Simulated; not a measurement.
# Ag2Al2Se4, PBE with spin-orbit coupling: a self-consistent calculation at fixed positions

Program: an electronic-structure code (development build), plane waves with its own PAW datasets. The cell is a known structure type with other elements put in, then strained and with its atoms displaced. It was generated, and needn't be a real material.

## Input

Lengths are in Å, energies in eV and positions fractional. Keys for the starting density, mixing and convergence are left out.

```yaml
crystal:
  lattice:
    - [-0.047617, 5.818199, -0.079139]
    - [5.98847, -0.047617, -0.004644]
    - [2.97461, 2.956579, -5.291096]
  atoms:
    - { symbol: Ag, position: [0.029178, 0.039427, 0.024905] }
    - { symbol: Ag, position: [0.801301, 0.27388, 0.464226] }
    - { symbol: Al, position: [0.52642, 0.508842, 0.97876] }
    - { symbol: Al, position: [0.267528, 0.759212, 0.471079] }
    - { symbol: Se, position: [0.361048, 0.418132, 0.755428] }
    - { symbol: Se, position: [0.594224, 0.107048, 0.260979] }
    - { symbol: Se, position: [0.861114, 0.857264, 0.751509] }
    - { symbol: Se, position: [0.174411, 0.648783, 0.247321] }
kpoints:
  mp_grid: { grid: [4, 4, 4], shift: [0.0, 0.5, 0.0] }
magnetization:
  noncollinear: true
  spin_orbit: true
scf:
  occupations: { method: fermi_dirac }
hamiltonian:
  pseudopotentials: { kind: paw_fr }
  xc: pbe
basis:
  ecutwfc: 420
```

## Result

- Free energy: -38141.0526 eV per cell, -4767.6316 eV per atom (its zero depends on the PAW datasets)
- Energy extrapolated to zero smearing: -38141.0526 eV per cell
- Valence electrons: 108
- k-points at the start of the run: 32
- Spin: spinor wavefunctions, with every site's spin moment under 0.01 μB

Electrons near each atom are the smooth valence density's integral over a sphere (radii in Å: Ag 1.40, Al 1.40, Se 1.40). The spheres may overlap, only waves up to 11 Å⁻¹ are summed, and the values aren't ionic charges.

| Atom | Electrons |
|---|---|
| Ag 1 | 18.26 |
| Ag 2 | 18.11 |
| Al 3 | 2.35 |
| Al 4 | 2.66 |
| Se 5 | 15.35 |
| Se 6 | 15.32 |
| Se 7 | 15.23 |
| Se 8 | 15.39 |

Long-wave Fourier components of the smooth valence density, as the integral over the cell of the density times exp(-iG·r), in electrons:

| h k l | d, Å | Re | Im |
|---|---|---|---|
| 0 0 1 | 5.248 | 0.08 | -6.21 |
| 0 1 1 | 5.205 | 9.68 | 2.78 |
| 0 1 0 | 5.197 | 11.1 | -11.9 |
| 1 0 1 | 5.147 | 8.13 | -15.9 |
| 1 0 0 | 5.029 | 14.2 | 6.57 |
| 1 -1 0 | 4.206 | -0.44 | 8.79 |
| 1 1 1 | 4.139 | -3.22 | -6.94 |
| 1 -1 1 | 3.312 | 26.5 | 45.3 |
| 1 1 2 | 3.283 | 20.9 | -53.6 |
| 1 -1 -1 | 3.253 | 30.4 | -47.3 |
| 1 1 0 | 3.217 | 26.4 | 31.6 |
| 1 0 2 | 3.035 | 12.6 | 8.03 |
| 0 1 2 | 3.023 | 16.0 | -23.0 |
| 0 1 -1 | 3.018 | 17.0 | 15.6 |

This state isn't known to be the ground state.
